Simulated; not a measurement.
# F3KMn, a composed functional: a self-consistent calculation at fixed positions

Program: an electronic-structure code (development build), plane waves with its own PAW datasets. The cell is strained, with displaced atoms. It was generated, and needn't be a real material.

## Input

Lengths are in Å, energies in eV and positions fractional. Keys for the starting density, mixing and convergence are left out.

```yaml
crystal:
  lattice:
    - [4.074202, 0.037676, -0.032057]
    - [0.037676, 4.097204, -0.07558]
    - [-0.032057, -0.07558, 4.127385]
  atoms:
    - { symbol: F, position: [0.503357, 0.980415, 0.972611] }
    - { symbol: F, position: [0.041269, 0.474639, 0.975593] }
    - { symbol: F, position: [0.981912, 0.012726, 0.504702] }
    - { symbol: K, position: [0.502845, 0.507297, 0.537057] }
    - { symbol: Mn, position: [0.009069, 0.98944, 0.013859], spin: 4.5 }
kpoints:
  mp_grid: { grid: [3, 3, 3], shift: [0, 0, 0] }
magnetization:
  spin_polarized: true
scf:
  occupations: { method: methfessel_paxton, width: 0.2817 }
hamiltonian:
  pseudopotentials: { kind: paw }
  xc: { preset: r2scan0, exx: 0.193 }
basis:
  ecutwfc: 500
```

## Result

The hybrid ran on the mesh above. Its free energy and density were then corrected to a 5×5×5 mesh, by adding the change that an r2SCAN run showed between the two meshes.

- Free energy: -7880.2814 eV per cell, -1576.0563 eV per atom (its zero depends on the PAW datasets)
- Valence electrons: 45
- k-points at the start of the run: 14
- Spin: collinear
- Total spin moment of the cell: about 5.0 μB

Electrons near each atom are the smooth valence density's integral over a sphere (radii in Å: F 0.96, K 1.40, Mn 1.40). The spheres may overlap, only waves up to 11 Å⁻¹ are summed, and the values aren't ionic charges. The spin moments are the program's own, from other spheres that don't overlap.

| Atom | Electrons | Spin moment, μB |
|---|---|---|
| F 1 | 6.80 | 0.07 |
| F 2 | 6.80 | 0.07 |
| F 3 | 6.79 | 0.07 |
| K 4 | 7.84 | 0.00 |
| Mn 5 | 14.39 | 4.18 |

Long-wave Fourier components of the smooth valence density, as its integral over the cell times exp(-iG·r), in electrons:

| h k l | d, Å | Re | Im |
|---|---|---|---|
| 0 0 1 | 4.125 | 11.8 | 2.67 |
| 0 1 0 | 4.095 | 11.8 | 0.35 |
| 1 0 0 | 4.073 | 11.6 | -1.33 |
| 0 1 -1 | 2.961 | 9.51 | 2.48 |
| 1 0 -1 | 2.921 | 9.21 | -0.57 |
| 1 1 0 | 2.914 | 9.65 | -0.04 |
| 1 0 1 | 2.877 | 9.32 | -4.52 |
| 1 -1 0 | 2.862 | 9.82 | 2.93 |
| 0 1 1 | 2.854 | 9.33 | -1.03 |
| 1 1 -1 | 2.422 | -9.28 | 1.45 |
| 1 -1 1 | 2.368 | -9.10 | -0.74 |
| 1 1 1 | 2.340 | -8.77 | -1.12 |
| 1 -1 -1 | 2.335 | -7.85 | 1.67 |
| 0 0 2 | 2.062 | 22.6 | -0.36 |

This state isn't known to be the ground state.
